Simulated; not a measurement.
# Er2Sb2, PBE +U: a self-consistent calculation at fixed positions

Program: an electronic-structure code (development build), plane waves with its own PAW datasets. The cell is strained, with displaced atoms. It was generated, and needn't be a real material.

## Input

Lengths are in Å, energies in eV and positions fractional. Keys for the starting density, mixing and convergence are left out.

```yaml
crystal:
  lattice:
    - [-6.438685, 3.090689, 3.262418]
    - [3.124823, 0.011697, 3.061681]
    - [3.167715, 3.01863, -0.031196]
  atoms:
    - { symbol: Er, position: [0.016102, 0.974216, 0.036902], spin: 3.0 }
    - { symbol: Er, position: [0.52048, 0.460348, 0.596835], spin: -3.0 }
    - { symbol: Sb, position: [0.259766, 0.729095, 0.761777] }
    - { symbol: Sb, position: [0.789485, 0.265711, 0.250257] }
kpoints:
  mp_grid: { grid: [3, 5, 5], shift: [0.0, 0.0, 0.0] }
magnetization:
  spin_polarized: true
scf:
  occupations: { method: cold, width: 0.0721 }
hamiltonian:
  pseudopotentials: { kind: paw }
  xc: pbe
  hubbard:
    projectors: all-electron-ortho-atomic
    sites: [{ species: Er, l: f, u_eff: 5.6 }]
basis:
  ecutwfc: 420
```

## Result

- Free energy: -37145.7889 eV per cell, -9286.4472 eV per atom (its zero depends on the PAW datasets)
- Energy extrapolated to zero smearing: -37145.7877 eV per cell
- Valence electrons: 74
- k-points at the start of the run: 38
- Spin: collinear
- Total spin moment of the cell: about 0.0 μB

Electrons near each atom are the smooth valence density's integral over a sphere (radii in Å: Er 1.40, Sb 1.40). The spheres may overlap, only waves up to 11 Å⁻¹ are summed, and the values aren't ionic charges. The spin moments are the program's own, from other spheres that don't overlap.

| Atom | Electrons | Spin moment, μB |
|---|---|---|
| Er 1 | 19.80 | 2.98 |
| Er 2 | 19.74 | -2.93 |
| Sb 3 | 13.29 | 0.00 |
| Sb 4 | 13.34 | 0.00 |

Long-wave Fourier components of the smooth valence density, as its integral over the cell times exp(-iG·r), in electrons:

| h k l | d, Å | Re | Im |
|---|---|---|---|
| 1 0 0 | 7.334 | 2.58 | 0.15 |
| 1 -1 -1 | 3.771 | 0.13 | -4.22 |
| 0 1 0 | 3.707 | -2.12 | -1.43 |
| 0 0 1 | 3.668 | 3.24 | 5.47 |
| 2 0 0 | 3.667 | 11.8 | -1.08 |
| 1 0 -1 | 3.601 | 9.67 | 11.9 |
| 0 1 1 | 3.558 | 10.3 | -6.26 |
| 1 -1 0 | 3.538 | 9.91 | -6.50 |
| 2 -1 -1 | 3.181 | 47.4 | -5.75 |
| 1 1 0 | 3.118 | 47.0 | 0.16 |
| 1 0 1 | 3.033 | 41.8 | -17.8 |
| 2 0 -1 | 2.922 | -2.88 | -3.43 |
| 2 -1 0 | 2.838 | -0.30 | 2.16 |
| 1 1 1 | 2.830 | -1.43 | 4.63 |

This state isn't known to be the ground state. An open f shell has many self-consistent states, and a run often ends in a higher one.
